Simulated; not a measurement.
# NS2Cl6Sb, r2SCAN: a self-consistent calculation at fixed positions

Program: an electronic-structure code (development build), plane waves with its own PAW datasets. The cell matches entry 4344270 of the Crystallography Open Database, at 0.983 times its volume per atom.

## Input

Lengths are in Å, energies in eV and positions fractional. Keys for the starting density, mixing and convergence are left out.

```yaml
crystal:
  lattice:
    - [-4.62347743, 3.96567975, 3.51521513]
    - [4.62347743, -3.96567975, 3.51521513]
    - [4.62347743, 3.96567975, -3.51521513]
  atoms:
    - { symbol: "N", position: [0.0, 0.5, 0.5] }
    - { symbol: S, position: [0.1834, 0.5, 0.6834] }
    - { symbol: S, position: [0.8166, 0.5, 0.3166] }
    - { symbol: Cl, position: [0.2947, 0.0, 0.2947] }
    - { symbol: Cl, position: [0.7053, 0.0, 0.7053] }
    - { symbol: Sb, position: [0.0, 0.0, 0.0] }
    - { symbol: Cl, position: [0.2389, 0.4167, 0.1778] }
    - { symbol: Cl, position: [0.2389, 0.0611, 0.8222] }
    - { symbol: Cl, position: [0.7611, 0.9389, 0.1778] }
    - { symbol: Cl, position: [0.7611, 0.5833, 0.8222] }
kpoints:
  mp_grid: { grid: [4, 3, 3], shift: [0.5, 0.0, 0.0] }
magnetization:
  spin_polarized: false
scf:
  occupations: { method: fermi_dirac }
  lower_state_search: "off"
hamiltonian:
  pseudopotentials: { kind: paw }
  xc: r2scan
basis:
  ecutwfc: 500
```

## Result

- Free energy: -15201.1944 eV per cell, -1520.1194 eV per atom (its zero depends on the PAW datasets)
- Energy extrapolated to zero smearing: -15201.1944 eV per cell
- Valence electrons: 74
- k-points at the start of the run: 18
- Spin: not polarised

Electrons near each atom are the smooth valence density's integral over a sphere (radii in Å: N 1.02, S 1.32, Cl 1.28, Sb 1.40). The spheres may overlap, only waves up to 11 Å⁻¹ are summed, and the values aren't ionic charges.

| Atom | Electrons |
|---|---|
| N 1 | 5.57 |
| S 2 | 5.98 |
| S 3 | 5.98 |
| Cl 4 | 6.25 |
| Cl 5 | 6.25 |
| Sb 6 | 13.33 |
| Cl 7 | 6.25 |
| Cl 8 | 6.25 |
| Cl 9 | 6.25 |
| Cl 10 | 6.25 |

Long-wave Fourier components of the smooth valence density, as its integral over the cell times exp(-iG·r), in electrons:

| h k l | d, Å | Re | Im |
|---|---|---|---|
| 0 0 1 | 6.020 | 11.4 | 0.00 |
| 1 -1 0 | 6.020 | 11.4 | 0.00 |
| 0 1 0 | 5.597 | 11.1 | 0.00 |
| 1 0 -1 | 5.597 | 11.1 | 0.00 |
| 0 1 -1 | 5.261 | 18.3 | 0.00 |
| 1 0 0 | 5.261 | 18.3 | 0.00 |
| 1 -1 -1 | 4.623 | 20.9 | 0.00 |
| 1 -1 1 | 3.966 | 20.2 | 0.00 |
| 1 1 -1 | 3.515 | 11.0 | 0.00 |
| 0 1 1 | 3.473 | 12.7 | 0.00 |
| 1 0 -2 | 3.473 | 12.7 | 0.00 |
| 1 -2 0 | 3.473 | 12.7 | 0.00 |
| 2 -1 -1 | 3.473 | 12.7 | 0.00 |
| 0 1 -2 | 3.236 | 3.18 | 0.00 |

This state isn't known to be the ground state.
